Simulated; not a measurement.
# Mg4Tm4Pt3Cd, PBE: a self-consistent calculation at fixed positions

Program: an electronic-structure code (development build), plane waves with its own PAW datasets. The cell is a stack of two films. It was generated, and needn't be a real material.

## Input

Lengths are in Å, energies in eV and positions fractional. Keys for the starting density, mixing and convergence are left out.

```yaml
crystal:
  lattice:
    - [3.280349, 0.004028, -0.067356]
    - [-0.004028, -3.312224, 0.01186]
    - [-0.507619, -0.089383, 24.953275]
  atoms:
    - { symbol: Mg, position: [0.075364, 0.391522, 0.043149] }
    - { symbol: Mg, position: [0.194008, 0.2986, 0.237226] }
    - { symbol: Mg, position: [0.177474, 0.285136, 0.430589] }
    - { symbol: Mg, position: [0.193693, 0.339942, 0.62122] }
    - { symbol: Tm, position: [0.711327, 0.920793, 0.140932] }
    - { symbol: Tm, position: [0.59753, 0.813216, 0.325761] }
    - { symbol: Tm, position: [0.551424, 0.935882, 0.530688] }
    - { symbol: Tm, position: [0.594678, 0.861529, 0.708077] }
    - { symbol: Pt, position: [0.599718, 0.813483, 0.863531] }
    - { symbol: Pt, position: [0.60323, 0.847614, 0.97036] }
    - { symbol: Pt, position: [0.16662, 0.258996, 0.806739] }
    - { symbol: Cd, position: [0.102952, 0.274543, 0.913461] }
kpoints:
  mp_grid: { grid: [6, 5, 1], shift: [0.0, 0.0, 0.5] }
magnetization:
  spin_polarized: false
scf:
  occupations: { method: fermi_dirac }
  lower_state_search: "off"
hamiltonian:
  pseudopotentials: { kind: paw }
  xc: pbe
basis:
  ecutwfc: 420
```

## Result

- Free energy: -105163.6742 eV per cell, -8763.6395 eV per atom (its zero depends on the PAW datasets)
- Energy extrapolated to zero smearing: -105162.8886 eV per cell
- Valence electrons: 206
- k-points at the start of the run: 16
- Spin: not polarised

Electrons near each atom are the smooth valence density's integral over a sphere (radii in Å: Mg 1.40, Tm 1.40, Pt 1.40, Cd 1.40). The spheres may overlap, only waves up to 11 Å⁻¹ are summed, and the values aren't ionic charges.

| Atom | Electrons |
|---|---|
| Mg 1 | 8.94 |
| Mg 2 | 9.01 |
| Mg 3 | 8.86 |
| Mg 4 | 9.05 |
| Tm 5 | 20.91 |
| Tm 6 | 20.91 |
| Tm 7 | 20.92 |
| Tm 8 | 20.88 |
| Pt 9 | 17.26 |
| Pt 10 | 17.03 |
| Pt 11 | 16.97 |
| Cd 12 | 19.29 |

Long-wave Fourier components of the smooth valence density, as its integral over the cell times exp(-iG·r), in electrons:

| h k l | d, Å | Re | Im |
|---|---|---|---|
| 0 0 1 | 24.937 | 22.3 | 22.4 |
| 0 0 2 | 12.469 | -0.98 | 20.1 |
| 0 0 3 | 8.312 | -8.27 | 18.6 |
| 0 0 4 | 6.234 | -9.95 | 0.30 |
| 0 0 5 | 4.987 | -30.4 | 27.6 |
| 0 0 6 | 4.156 | 23.1 | -4.99 |
| 0 0 7 | 3.562 | 19.4 | 7.67 |
| 0 1 0 | 3.312 | 41.9 | 11.8 |
| 0 1 1 | 3.286 | 2.27 | -4.23 |
| 0 1 -1 | 3.280 | -12.7 | -6.18 |
| 1 0 0 | 3.278 | -33.5 | 11.4 |
| 1 0 -1 | 3.268 | 8.15 | 8.64 |
| 1 0 1 | 3.233 | 32.9 | 3.43 |
| 0 1 2 | 3.207 | 5.13 | -16.8 |

This state isn't known to be the ground state.
